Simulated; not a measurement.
# Ba2Ir2I2, r2SCAN with spin-orbit coupling: a self-consistent calculation at fixed positions

Program: an electronic-structure code (development build), plane waves with its own PAW datasets. The cell is a known structure type with other elements put in, at an estimated volume. It was generated, and needn't be a real material.

## Input

Lengths are in Å, energies in eV and positions fractional. Keys for the starting density, mixing and convergence are left out.

```yaml
crystal:
  lattice:
    - [5.024255, 0.0, 0.0]
    - [0.0, 5.024255, 0.0]
    - [0.0, 0.0, 8.186788]
  atoms:
    - { symbol: Ba, position: [0.0, 0.5, 0.19] }
    - { symbol: Ba, position: [0.5, 0.0, 0.81] }
    - { symbol: Ir, position: [0.0, 0.0, 0.0], spin: 1, spin_axis: [1.0, 0.0, 0.0] }
    - { symbol: Ir, position: [0.5, 0.5, 0.0], spin: 1, spin_axis: [1.0, 0.0, 0.0] }
    - { symbol: I, position: [0.0, 0.5, 0.68] }
    - { symbol: I, position: [0.5, 0.0, 0.32] }
kpoints:
  mp_grid: { grid: [4, 4, 3], shift: [0.0, 0.0, 0.5] }
magnetization:
  noncollinear: true
  spin_orbit: true
scf:
  occupations: { method: fermi_dirac, width: 0.02 }
hamiltonian:
  pseudopotentials: { kind: paw_fr }
  xc: r2scan
total_charge: 2
basis:
  ecutwfc: 500
```

## Result

- Free energy: -50797.5727 eV per cell, -8466.2621 eV per atom (its zero depends on the PAW datasets)
- Energy extrapolated to zero smearing: -50797.5699 eV per cell
- Valence electrons: 86
- k-points at the start of the run: 18
- Spin: spinor wavefunctions
- Total spin moment of the cell: about (1.7, 0.0, 0.0) μB

Electrons near each atom are the smooth valence density's integral over a sphere (radii in Å: Ba 1.40, Ir 1.40, I 1.40). The spheres may overlap, only waves up to 11 Å⁻¹ are summed, and the values aren't ionic charges. The spin moments are the program's own, under a smooth weight round each atom that overlaps its neighbours', so an atom can show some of a neighbour's spin and they needn't add up to the total.

| Atom | Electrons | Spin moment (x, y, z), μB |
|---|---|---|
| Ba 1 | 7.39 | 0.00, 0.00, 0.00 |
| Ba 2 | 7.39 | 0.00, 0.00, 0.00 |
| Ir 3 | 15.55 | 0.63, 0.00, 0.00 |
| Ir 4 | 15.55 | 0.63, 0.00, 0.00 |
| I 5 | 14.89 | 0.02, 0.00, 0.00 |
| I 6 | 14.89 | 0.02, 0.00, 0.00 |

Long-wave Fourier components of the smooth valence density, as its integral over the cell times exp(-iG·r), in electrons:

| h k l | d, Å | Re | Im |
|---|---|---|---|
| 0 0 1 | 8.187 | 24.2 | 0.00 |
| 0 1 1 | 4.282 | 0.00 | -12.9 |
| 0 1 -1 | 4.282 | 0.00 | 12.9 |
| 1 0 1 | 4.282 | 0.00 | 12.9 |
| 1 0 -1 | 4.282 | 0.00 | -12.9 |
| 0 0 2 | 4.093 | 1.51 | 0.00 |
| 1 1 0 | 3.553 | -8.88 | 0.00 |
| 1 -1 0 | 3.553 | -8.88 | 0.00 |
| 1 1 1 | 3.259 | 27.6 | 0.00 |
| 1 1 -1 | 3.259 | 27.6 | 0.00 |
| 1 -1 1 | 3.259 | 27.6 | 0.00 |
| 1 -1 -1 | 3.259 | 27.6 | 0.00 |
| 0 1 2 | 3.174 | 0.00 | 21.5 |
| 0 1 -2 | 3.174 | 0.00 | -21.5 |

A later search on this cell and these settings reached a state 17 meV per atom lower, so the state above isn't the ground state.
